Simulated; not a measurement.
# ScPd2In, PBE: a self-consistent calculation at fixed positions

Program: an electronic-structure code (development build), plane waves with its own PAW datasets. The cell is a known structure type with other elements put in, then strained and with its atoms displaced. It was generated, and needn't be a real material.

## Input

Lengths are in Å, energies in eV and positions fractional. Keys for the starting density, mixing and convergence are left out.

```yaml
crystal:
  lattice:
    - [-0.066954, 3.228987, 3.298116]
    - [3.197772, -0.108755, 3.339917]
    - [3.120542, 3.193557, -0.031525]
  atoms:
    - { symbol: Sc, position: [0.482617, 0.48605, 0.459153] }
    - { symbol: Pd, position: [0.273491, 0.259481, 0.253301] }
    - { symbol: Pd, position: [0.747849, 0.760785, 0.776134] }
    - { symbol: In, position: [0.999178, 0.032525, 0.978992] }
kpoints:
  mp_grid: { grid: [5, 5, 5], shift: [0.5, 0.0, 0.5] }
magnetization:
  spin_polarized: false
scf:
  occupations: { method: fermi_dirac }
  lower_state_search: "off"
hamiltonian:
  pseudopotentials: { kind: paw }
  xc: pbe
basis:
  ecutwfc: 420
```

## Result

- Free energy: -21682.0161 eV per cell, -5420.5040 eV per atom (its zero depends on the PAW datasets)
- Energy extrapolated to zero smearing: -21681.9812 eV per cell
- Valence electrons: 60
- k-points at the start of the run: 63
- Spin: not polarised

Electrons near each atom are the smooth valence density's integral over a sphere (radii in Å: Sc 1.40, Pd 1.40, In 1.40). The spheres may overlap, only waves up to 11 Å⁻¹ are summed, and the values aren't ionic charges.

| Atom | Electrons |
|---|---|
| Sc 1 | 9.77 |
| Pd 2 | 17.42 |
| Pd 3 | 17.38 |
| In 4 | 11.66 |

Long-wave Fourier components of the smooth valence density, as its integral over the cell times exp(-iG·r), in electrons:

| h k l | d, Å | Re | Im |
|---|---|---|---|
| 0 1 0 | 3.856 | 1.48 | -2.52 |
| 1 0 0 | 3.792 | -0.64 | -0.62 |
| 0 0 1 | 3.733 | 3.60 | -0.90 |
| 1 1 1 | 3.687 | 2.37 | -3.88 |
| 1 1 0 | 3.334 | -10.1 | 3.01 |
| 1 0 1 | 3.263 | -10.2 | 7.54 |
| 0 1 1 | 3.190 | -9.90 | 5.51 |
| 0 1 -1 | 2.358 | 28.8 | -2.24 |
| 1 -1 0 | 2.334 | 28.7 | 1.25 |
| 1 2 1 | 2.308 | 26.8 | -4.12 |
| 2 1 1 | 2.307 | 26.9 | -2.89 |
| 1 0 -1 | 2.302 | 28.1 | -0.98 |
| 1 1 2 | 2.232 | 25.3 | -1.96 |
| 1 2 0 | 2.021 | 1.55 | -3.28 |

This state isn't known to be the ground state.
